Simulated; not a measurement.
# RuHo, PBE: a self-consistent calculation at fixed positions

Program: an electronic-structure code (development build), plane waves with its own PAW datasets. The cell is a known structure type with other elements put in, then strained and with its atoms displaced. It was generated, and needn't be a real material.

## Input

Lengths are in Å, energies in eV and positions fractional. Keys for the starting density, mixing and convergence are left out.

```yaml
crystal:
  lattice:
    - [3.325649, 0.021855, -0.005862]
    - [0.021855, 3.364252, -0.002786]
    - [-0.005862, -0.002786, 3.342095]
  atoms:
    - { symbol: Ru, position: [0.525514, 0.496342, 0.525825] }
    - { symbol: Ho, position: [0.030293, 0.05267, 0.051586] }
kpoints:
  mp_grid: { grid: [5, 5, 5], shift: [0.5, 0.5, 0.0] }
magnetization:
  spin_polarized: false
scf:
  occupations: { method: fermi_dirac }
  lower_state_search: "off"
hamiltonian:
  pseudopotentials: { kind: paw }
  xc: pbe
basis:
  ecutwfc: 420
```

## Result

- Free energy: -17195.8127 eV per cell, -8597.9063 eV per atom (its zero depends on the PAW datasets)
- Energy extrapolated to zero smearing: -17195.5219 eV per cell
- Valence electrons: 37
- k-points at the start of the run: 63
- Spin: not polarised

Electrons near each atom are the smooth valence density's integral over a sphere (radii in Å: Ru 1.40, Ho 1.40). The spheres may overlap, only waves up to 11 Å⁻¹ are summed, and the values aren't ionic charges.

| Atom | Electrons |
|---|---|
| Ru 1 | 15.13 |
| Ho 2 | 19.25 |

Long-wave Fourier components of the smooth valence density, as its integral over the cell times exp(-iG·r), in electrons:

| h k l | d, Å | Re | Im |
|---|---|---|---|
| 0 1 0 | 3.364 | 3.15 | -5.02 |
| 0 0 1 | 3.342 | 3.33 | -2.94 |
| 1 0 0 | 3.325 | 3.81 | -1.06 |
| 1 1 0 | 2.381 | 17.2 | -6.62 |
| 0 1 -1 | 2.373 | 18.5 | 1.30 |
| 0 1 1 | 2.369 | 16.2 | -7.84 |
| 1 0 -1 | 2.361 | 18.5 | 1.50 |
| 1 0 1 | 2.353 | 16.7 | -7.81 |
| 1 -1 0 | 2.350 | 18.2 | 0.21 |
| 1 1 -1 | 1.942 | 3.39 | -1.90 |
| 1 1 1 | 1.936 | 0.77 | -5.12 |
| 1 -1 -1 | 1.923 | 2.60 | 4.11 |
| 1 -1 1 | 1.921 | 3.71 | 0.19 |
| 0 2 0 | 1.682 | 9.86 | -4.31 |

This state isn't known to be the ground state.
